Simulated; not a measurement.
# Li2CuO2, r2SCANh: a self-consistent calculation at fixed positions

Program: an electronic-structure code (development build), plane waves with its own PAW datasets. The cell is strained, with displaced atoms. It was generated, and needn't be a real material.

## Input

Lengths are in Å, energies in eV and positions fractional. Keys for the starting density, mixing and convergence are left out.

```yaml
crystal:
  lattice:
    - [-0.077712, 2.850318, 0.013787]
    - [3.554191, -0.099292, -0.018669]
    - [1.762193, 1.352913, -4.924661]
  atoms:
    - { symbol: Li, position: [0.363773, 0.789486, 0.384439], spin: 0.0 }
    - { symbol: Li, position: [0.641133, 0.181184, 0.597929], spin: 0.0 }
    - { symbol: Cu, position: [0.105903, 0.530512, 0.976095], spin: 1.0 }
    - { symbol: O, position: [0.44089, 0.357503, 0.287007], spin: 0.0 }
    - { symbol: O, position: [0.625496, 0.606028, 0.73029], spin: 0.0 }
kpoints:
  mp_grid: { grid: [3, 2, 1], shift: [0, 0, 0] }
magnetization:
  spin_polarized: true
scf:
  occupations: { method: methfessel_paxton, width: 0.1431 }
hamiltonian:
  pseudopotentials: { kind: paw }
  xc: r2scanh
basis:
  ecutwfc: 500
```

## Result

The hybrid ran on the mesh above. Its free energy and density were then corrected to a 7×5×4 mesh, by adding the change that an r2SCAN run showed between the two meshes.

- Free energy: -8179.1009 eV per cell, -1635.8202 eV per atom (its zero depends on the PAW datasets)
- Valence electrons: 37
- k-points at the start of the run: 4
- Spin: collinear
- Total spin moment of the cell: about 1.0 μB

Electrons near each atom are the smooth valence density's integral over a sphere (radii in Å: Li 1.40, Cu 1.40, O 0.95). The spheres may overlap, only waves up to 11 Å⁻¹ are summed, and the values aren't ionic charges. The spin moments are the program's own, from other spheres that don't overlap.

| Atom | Electrons | Spin moment, μB |
|---|---|---|
| Li 1 | 3.84 | 0.00 |
| Li 2 | 4.01 | 0.00 |
| Cu 3 | 19.27 | 0.61 |
| O 4 | 5.72 | 0.18 |
| O 5 | 5.83 | 0.18 |

Long-wave Fourier components of the smooth valence density, as the integral over the cell of the density times exp(-iG·r), in electrons:

| h k l | d, Å | Re | Im |
|---|---|---|---|
| 0 0 1 | 4.922 | 11.0 | 2.38 |
| 0 1 1 | 3.350 | -19.3 | 0.51 |
| 0 1 0 | 3.329 | -20.4 | 2.17 |
| 1 0 0 | 2.741 | 1.48 | -7.03 |
| 1 0 1 | 2.728 | 8.93 | -5.95 |
| 0 0 2 | 2.461 | 6.02 | 4.79 |
| 0 1 2 | 2.421 | -8.61 | -1.95 |
| 0 1 -1 | 2.398 | -8.77 | 5.26 |
| 1 -1 0 | 2.283 | -7.50 | 3.81 |
| 1 1 1 | 2.164 | -5.96 | 6.55 |
| 1 0 -1 | 2.160 | 16.0 | -9.75 |
| 1 0 2 | 2.141 | 19.3 | -6.15 |
| 1 -1 -1 | 2.082 | -7.86 | 6.56 |
| 1 -1 1 | 2.061 | -10.3 | 4.43 |

This state isn't known to be the ground state. The atoms' spin moments are those before the correction to the finer mesh.
